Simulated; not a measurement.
# Si8Ce8Ir8, a composed functional: a self-consistent calculation at fixed positions

Program: an electronic-structure code (development build), plane waves with its own PAW datasets. The cell is strained, with displaced atoms. It was generated, and needn't be a real material.

## Input

Lengths are in Å, energies in eV and positions fractional. Keys for the starting density, mixing and convergence are left out.

```yaml
crystal:
  lattice:
    - [12.846623, -0.083634, 0.113988]
    - [-0.041817, 6.331645, 0.033434]
    - [0.056994, 0.033434, 6.231267]
  atoms:
    - { symbol: Si, position: [0.44895, 0.913732, 0.894949] }
    - { symbol: Si, position: [0.949829, 0.898009, 0.903367] }
    - { symbol: Si, position: [0.301866, 0.093043, 0.401327] }
    - { symbol: Si, position: [0.789365, 0.105576, 0.419355] }
    - { symbol: Si, position: [0.203141, 0.588473, 0.07522] }
    - { symbol: Si, position: [0.704119, 0.591938, 0.099456] }
    - { symbol: Si, position: [0.04599, 0.401845, 0.58724] }
    - { symbol: Si, position: [0.543766, 0.407075, 0.58096] }
    - { symbol: Ce, position: [0.308498, 0.619003, 0.634599] }
    - { symbol: Ce, position: [0.807673, 0.610952, 0.619738] }
    - { symbol: Ce, position: [0.444359, 0.370691, 0.129694] }
    - { symbol: Ce, position: [0.937981, 0.396547, 0.12449] }
    - { symbol: Ce, position: [0.061159, 0.877408, 0.383133] }
    - { symbol: Ce, position: [0.565327, 0.868587, 0.383645] }
    - { symbol: Ce, position: [0.190083, 0.121688, 0.870833] }
    - { symbol: Ce, position: [0.690155, 0.101424, 0.881328] }
    - { symbol: Ir, position: [0.162391, 0.335882, 0.326059] }
    - { symbol: Ir, position: [0.65488, 0.326871, 0.331796] }
    - { symbol: Ir, position: [0.08287, 0.674123, 0.836527] }
    - { symbol: Ir, position: [0.585058, 0.665177, 0.822625] }
    - { symbol: Ir, position: [0.411785, 0.183399, 0.673612] }
    - { symbol: Ir, position: [0.917158, 0.18443, 0.672176] }
    - { symbol: Ir, position: [0.33532, 0.846705, 0.172919] }
    - { symbol: Ir, position: [0.840665, 0.836149, 0.162555] }
kpoints:
  mp_grid: { grid: [2, 3, 3], shift: [0.0, 0.5, 0.0] }
magnetization:
  spin_polarized: false
scf:
  occupations: { method: fermi_dirac, width: 0.0443 }
  lower_state_search: "off"
hamiltonian:
  pseudopotentials: { kind: paw }
  xc:
    exchange: { pbe: { weight: 1.0, kappa: 0.545, mu: 0.2442 } }
    correlation: pbe
basis:
  ecutwfc: 420
```

## Result

- Free energy: -153502.1588 eV per cell, -6395.9233 eV per atom (its zero depends on the PAW datasets)
- Energy extrapolated to zero smearing: -153501.9469 eV per cell
- Valence electrons: 264
- k-points at the start of the run: 10
- Spin: not polarised

Electrons near each atom are the smooth valence density's integral over a sphere (radii in Å: Si 1.40, Ce 1.40, Ir 1.40). The spheres may overlap, only waves up to 11 Å⁻¹ are summed, and the values aren't ionic charges.

| Atom | Electrons |
|---|---|
| Si 1 | 4.01 |
| Si 2 | 4.24 |
| Si 3 | 4.13 |
| Si 4 | 3.83 |
| Si 5 | 4.03 |
| Si 6 | 3.90 |
| Si 7 | 4.19 |
| Si 8 | 4.32 |
| Ce 9 | 9.29 |
| Ce 10 | 9.29 |
| Ce 11 | 9.30 |
| Ce 12 | 9.29 |
| Ce 13 | 9.27 |
| Ce 14 | 9.30 |
| Ce 15 | 9.28 |
| Ce 16 | 9.28 |
| Ir 17 | 16.26 |
| Ir 18 | 16.41 |
| Ir 19 | 16.33 |
| Ir 20 | 16.21 |
| Ir 21 | 16.36 |
| Ir 22 | 16.30 |
| Ir 23 | 16.29 |
| Ir 24 | 16.29 |

Long-wave Fourier components of the smooth valence density, as its integral over the cell times exp(-iG·r), in electrons:

| h k l | d, Å | Re | Im |
|---|---|---|---|
| 1 0 0 | 12.844 | -0.15 | -0.27 |
| 2 0 0 | 6.422 | 2.50 | -1.02 |
| 0 1 0 | 6.331 | -1.56 | -1.25 |
| 0 0 1 | 6.230 | 0.05 | 1.26 |
| 1 -1 0 | 5.709 | 0.66 | -3.09 |
| 1 1 0 | 5.649 | -2.26 | 1.12 |
| 1 0 1 | 5.646 | 2.26 | -0.05 |
| 1 0 -1 | 5.566 | 1.85 | -0.81 |
| 2 -1 0 | 4.539 | -4.92 | 24.4 |
| 2 0 1 | 4.513 | -2.13 | 22.4 |
| 2 1 0 | 4.479 | -1.62 | 22.8 |
| 0 1 1 | 4.465 | 2.00 | 23.0 |
| 2 0 -1 | 4.432 | 0.52 | -18.0 |
| 0 1 -1 | 4.417 | 2.99 | 26.2 |

This state isn't known to be the ground state.
